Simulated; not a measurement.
# TbIr3B2, a composed functional: a self-consistent calculation at fixed positions

Program: an electronic-structure code (development build), plane waves with its own PAW datasets. The cell is a known structure type with other elements put in, at an estimated volume. It was generated, and needn't be a real material.

## Input

Lengths are in Å, energies in eV and positions fractional. Keys for the starting density, mixing and convergence are left out.

```yaml
crystal:
  lattice:
    - [5.57091, 0.0, 0.0]
    - [-2.785455, 4.824555, 0.0]
    - [0.0, 0.0, 3.011303]
  atoms:
    - { symbol: Tb, position: [0.0, 0.0, 0.0] }
    - { symbol: Ir, position: [0.5, 0.0, 0.5] }
    - { symbol: Ir, position: [0.5, 0.5, 0.5] }
    - { symbol: Ir, position: [0.0, 0.5, 0.5] }
    - { symbol: B, position: [0.3333, 0.6667, 0.0] }
    - { symbol: B, position: [0.6666, 0.3333, 0.0] }
kpoints:
  mp_grid: { grid: [4, 4, 6], shift: [0.0, 0.0, 0.5] }
magnetization:
  spin_polarized: false
scf:
  occupations: { method: gaussian, width: 0.0511 }
  lower_state_search: standard
hamiltonian:
  pseudopotentials: { kind: paw }
  xc: { exchange: r2scan, correlation: pbe }
basis:
  ecutwfc: 500
```

## Result

- Free energy: -46107.6606 eV per cell, -7684.6101 eV per atom (its zero depends on the PAW datasets)
- Energy extrapolated to zero smearing: -46107.6579 eV per cell
- Valence electrons: 76
- k-points at the start of the run: 21
- Spin: not polarised

Electrons near each atom are the smooth valence density's integral over a sphere (radii in Å: Tb 1.40, Ir 1.40, B 1.15). The spheres may overlap, only waves up to 11 Å⁻¹ are summed, and the values aren't ionic charges.

| Atom | Electrons |
|---|---|
| Tb 1 | 16.84 |
| Ir 2 | 16.33 |
| Ir 3 | 16.33 |
| Ir 4 | 16.33 |
| B 5 | 3.22 |
| B 6 | 3.22 |

Long-wave Fourier components of the smooth valence density, as its integral over the cell times exp(-iG·r), in electrons:

| h k l | d, Å | Re | Im |
|---|---|---|---|
| 0 1 0 | 4.825 | -0.66 | 0.00 |
| 1 0 0 | 4.825 | -0.67 | 0.00 |
| 1 -1 0 | 4.825 | -0.67 | 0.00 |
| 0 0 1 | 3.011 | -15.7 | 0.00 |
| 1 1 0 | 2.785 | 3.83 | 0.00 |
| 1 -2 0 | 2.785 | 3.83 | 0.00 |
| 2 -1 0 | 2.785 | 3.83 | 0.00 |
| 0 1 1 | 2.554 | 17.4 | 0.00 |
| 0 1 -1 | 2.554 | 17.4 | 0.00 |
| 1 0 1 | 2.554 | 17.4 | 0.00 |
| 1 0 -1 | 2.554 | 17.4 | 0.00 |
| 1 -1 1 | 2.554 | 17.4 | 0.00 |
| 1 -1 -1 | 2.554 | 17.4 | 0.00 |
| 0 2 0 | 2.412 | 31.6 | 0.00 |

This state isn't known to be the ground state.
